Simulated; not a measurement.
# SeRb2Cl6, a composed functional: a self-consistent calculation at fixed positions

Program: an electronic-structure code (development build), plane waves with its own PAW datasets. The cell is strained, with displaced atoms. It was generated, and needn't be a real material.

## Input

Lengths are in Å, energies in eV and positions fractional. Keys for the starting density, mixing and convergence are left out.

```yaml
crystal:
  lattice:
    - [0.08351, 5.099059, 5.091491]
    - [4.970544, 0.021715, 5.153287]
    - [4.953515, 5.143826, 0.038743]
  atoms:
    - { symbol: Se, position: [0.011894, 0.99543, 0.012047] }
    - { symbol: Rb, position: [0.224032, 0.270666, 0.245609] }
    - { symbol: Rb, position: [0.741499, 0.759909, 0.73433] }
    - { symbol: Cl, position: [0.769319, 0.222355, 0.235294] }
    - { symbol: Cl, position: [0.239996, 0.77393, 0.222743] }
    - { symbol: Cl, position: [0.233251, 0.753945, 0.763966] }
    - { symbol: Cl, position: [0.75081, 0.25378, 0.734007] }
    - { symbol: Cl, position: [0.220986, 0.226469, 0.789276] }
    - { symbol: Cl, position: [0.761342, 0.751037, 0.250879] }
kpoints:
  mp_grid: { grid: [2, 2, 2], shift: [0, 0, 0] }
magnetization:
  spin_polarized: false
scf:
  occupations: { method: fermi_dirac, width: 0.0123 }
hamiltonian:
  pseudopotentials: { kind: paw }
  xc:
    exchange: pbe
    correlation: pbe
    exx: [{ coeff: 0.371, omega: 0.877 }, { coeff: 0.099 }]
basis:
  ecutwfc: 420
```

## Result

The hybrid ran on the mesh above. Its free energy and density were then corrected to a 3×3×3 mesh, by adding the change that a PBE run showed between the two meshes.

- Free energy: -18502.9910 eV per cell, -2055.8879 eV per atom (its zero depends on the PAW datasets)
- Valence electrons: 76
- k-points at the start of the run: 8
- Spin: not polarised

Electrons near each atom are the smooth valence density's integral over a sphere (radii in Å: Se 1.40, Rb 1.40, Cl 1.28). The spheres may overlap, only waves up to 11 Å⁻¹ are summed, and the values aren't ionic charges.

| Atom | Electrons |
|---|---|
| Se 1 | 15.02 |
| Rb 2 | 7.45 |
| Rb 3 | 7.44 |
| Cl 4 | 6.27 |
| Cl 5 | 6.24 |
| Cl 6 | 6.22 |
| Cl 7 | 6.16 |
| Cl 8 | 6.25 |
| Cl 9 | 6.19 |

Long-wave Fourier components of the smooth valence density, as the integral over the cell of the density times exp(-iG·r), in electrons:

| h k l | d, Å | Re | Im |
|---|---|---|---|
| 1 1 1 | 5.879 | 16.0 | -1.20 |
| 0 1 0 | 5.844 | 16.3 | 0.54 |
| 0 0 1 | 5.817 | 16.2 | -1.03 |
| 1 0 0 | 5.748 | 17.8 | -0.65 |
| 1 0 1 | 5.110 | 11.6 | -6.96 |
| 1 1 0 | 5.102 | 11.7 | -2.06 |
| 0 1 1 | 4.919 | 11.5 | -1.09 |
| 0 1 -1 | 3.619 | 13.5 | 0.48 |
| 2 1 1 | 3.602 | 12.9 | -1.30 |
| 1 2 1 | 3.578 | 13.3 | -3.19 |
| 1 1 2 | 3.568 | 12.9 | -4.43 |
| 1 -1 0 | 3.521 | 12.9 | 0.40 |
| 1 0 -1 | 3.506 | 13.4 | -1.84 |
| 1 2 0 | 3.084 | 10.1 | -0.65 |

This state isn't known to be the ground state.
